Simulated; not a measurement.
# ZrOs, a composed functional: a self-consistent calculation at fixed positions

Program: an electronic-structure code (development build), plane waves with its own PAW datasets. The cell matches entry 1523503 of the Crystallography Open Database, at 1.012 times its volume per atom.

## Input

Lengths are in Å, energies in eV and positions fractional. Keys for the starting density, mixing and convergence are left out.

```yaml
crystal:
  lattice:
    - [3.275913, 0.0, 0.0]
    - [0.0, 3.275913, 0.0]
    - [0.0, 0.0, 3.275913]
  atoms:
    - { symbol: Zr, position: [0.5, 0.5, 0.5] }
    - { symbol: Os, position: [0.0, 0.0, 0.0] }
kpoints:
  mp_grid: { grid: [3, 3, 3], shift: [0, 0, 0] }
magnetization:
  spin_polarized: false
scf:
  occupations: { method: fermi_dirac }
hamiltonian:
  pseudopotentials: { kind: paw }
  xc: { preset: r2scan0, exx: 0.122 }
basis:
  ecutwfc: 500
```

## Result

The hybrid ran on the mesh above. Its free energy and density were then corrected to a 6×6×6 mesh, by adding the change that an r2SCAN run showed between the two meshes.

- Free energy: -15591.7176 eV per cell, -7795.8588 eV per atom (its zero depends on the PAW datasets)
- Valence electrons: 28
- k-points at the start of the run: 4
- Spin: not polarised

Electrons near each atom are the smooth valence density's integral over a sphere (radii in Å: Zr 1.40, Os 1.40). The spheres may overlap, only waves up to 11 Å⁻¹ are summed, and the values aren't ionic charges.

| Atom | Electrons |
|---|---|
| Zr 1 | 10.16 |
| Os 2 | 14.90 |

Long-wave Fourier components of the smooth valence density, as its integral over the cell times exp(-iG·r), in electrons:

| h k l | d, Å | Re | Im |
|---|---|---|---|
| 0 0 1 | 3.276 | 3.42 | 0.00 |
| 0 1 0 | 3.276 | 3.42 | 0.00 |
| 1 0 0 | 3.276 | 3.42 | 0.00 |
| 0 1 1 | 2.316 | 10.6 | 0.00 |
| 0 1 -1 | 2.316 | 10.6 | 0.00 |
| 1 0 1 | 2.316 | 10.6 | 0.00 |
| 1 0 -1 | 2.316 | 10.6 | 0.00 |
| 1 1 0 | 2.316 | 10.6 | 0.00 |
| 1 -1 0 | 2.316 | 10.6 | 0.00 |
| 1 1 1 | 1.891 | 1.70 | 0.00 |
| 1 1 -1 | 1.891 | 1.70 | 0.00 |
| 1 -1 1 | 1.891 | 1.70 | 0.00 |
| 1 -1 -1 | 1.891 | 1.70 | 0.00 |
| 0 0 2 | 1.638 | 5.10 | 0.00 |

This state isn't known to be the ground state.
